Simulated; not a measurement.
# PbNa4Ge2, PBE: a self-consistent calculation at fixed positions

Program: an electronic-structure code (development build), plane waves with its own PAW datasets. The cell is a known structure type with other elements put in, at an estimated volume. It was generated, and needn't be a real material.

## Input

Lengths are in Å, energies in eV and positions fractional. Keys for the starting density, mixing and convergence are left out.

```yaml
crystal:
  lattice:
    - [2.882675, 4.992939, 0.0]
    - [-2.882675, 4.992939, 0.0]
    - [-2.882675, 1.66431, 9.128221]
  atoms:
    - { symbol: Pb, position: [0.0, 0.0, 0.0] }
    - { symbol: Na, position: [0.3921, 0.2158, 0.1763] }
    - { symbol: Na, position: [0.6079, 0.7842, 0.8237] }
    - { symbol: Ge, position: [0.0884, 0.8232, 0.2652] }
    - { symbol: Ge, position: [0.9116, 0.1768, 0.7348] }
    - { symbol: Na, position: [0.208, 0.584, 0.624] }
    - { symbol: Na, position: [0.792, 0.416, 0.376] }
kpoints:
  mp_grid: { grid: [4, 4, 2], shift: [0.0, 0.5, 0.5] }
magnetization:
  spin_polarized: false
scf:
  occupations: { method: fermi_dirac }
  lower_state_search: "off"
hamiltonian:
  pseudopotentials: { kind: paw }
  xc: pbe
basis:
  ecutwfc: 420
```

## Result

- Free energy: -26441.2458 eV per cell, -3777.3208 eV per atom (its zero depends on the PAW datasets)
- Energy extrapolated to zero smearing: -26441.2151 eV per cell
- Valence electrons: 78
- k-points at the start of the run: 10
- Spin: not polarised

Electrons near each atom are the smooth valence density's integral over a sphere (radii in Å: Pb 1.40, Na 1.40, Ge 1.40). The spheres may overlap, only waves up to 11 Å⁻¹ are summed, and the values aren't ionic charges.

| Atom | Electrons |
|---|---|
| Pb 1 | 12.22 |
| Na 2 | 8.14 |
| Na 3 | 8.14 |
| Ge 4 | 12.83 |
| Ge 5 | 12.83 |
| Na 6 | 8.17 |
| Na 7 | 8.17 |

Long-wave Fourier components of the smooth valence density, as its integral over the cell times exp(-iG·r), in electrons:

| h k l | d, Å | Re | Im |
|---|---|---|---|
| 0 0 1 | 9.128 | 5.84 | 0.00 |
| 0 1 1 | 4.912 | 23.2 | 0.00 |
| 1 0 0 | 4.912 | 23.3 | 0.00 |
| 1 1 0 | 4.912 | 23.3 | 0.00 |
| 1 0 -1 | 4.691 | 11.1 | 0.00 |
| 1 1 1 | 4.691 | 11.1 | 0.00 |
| 0 1 0 | 4.691 | 11.1 | 0.00 |
| 0 0 2 | 4.564 | -21.9 | 0.00 |
| 1 1 -1 | 4.034 | -10.1 | 0.00 |
| 0 1 2 | 4.034 | -10.1 | 0.00 |
| 1 0 1 | 4.034 | -10.1 | 0.00 |
| 1 0 -2 | 3.690 | 16.5 | 0.00 |
| 1 1 2 | 3.690 | 16.5 | 0.00 |
| 0 1 -1 | 3.690 | 16.5 | 0.00 |

This state isn't known to be the ground state.
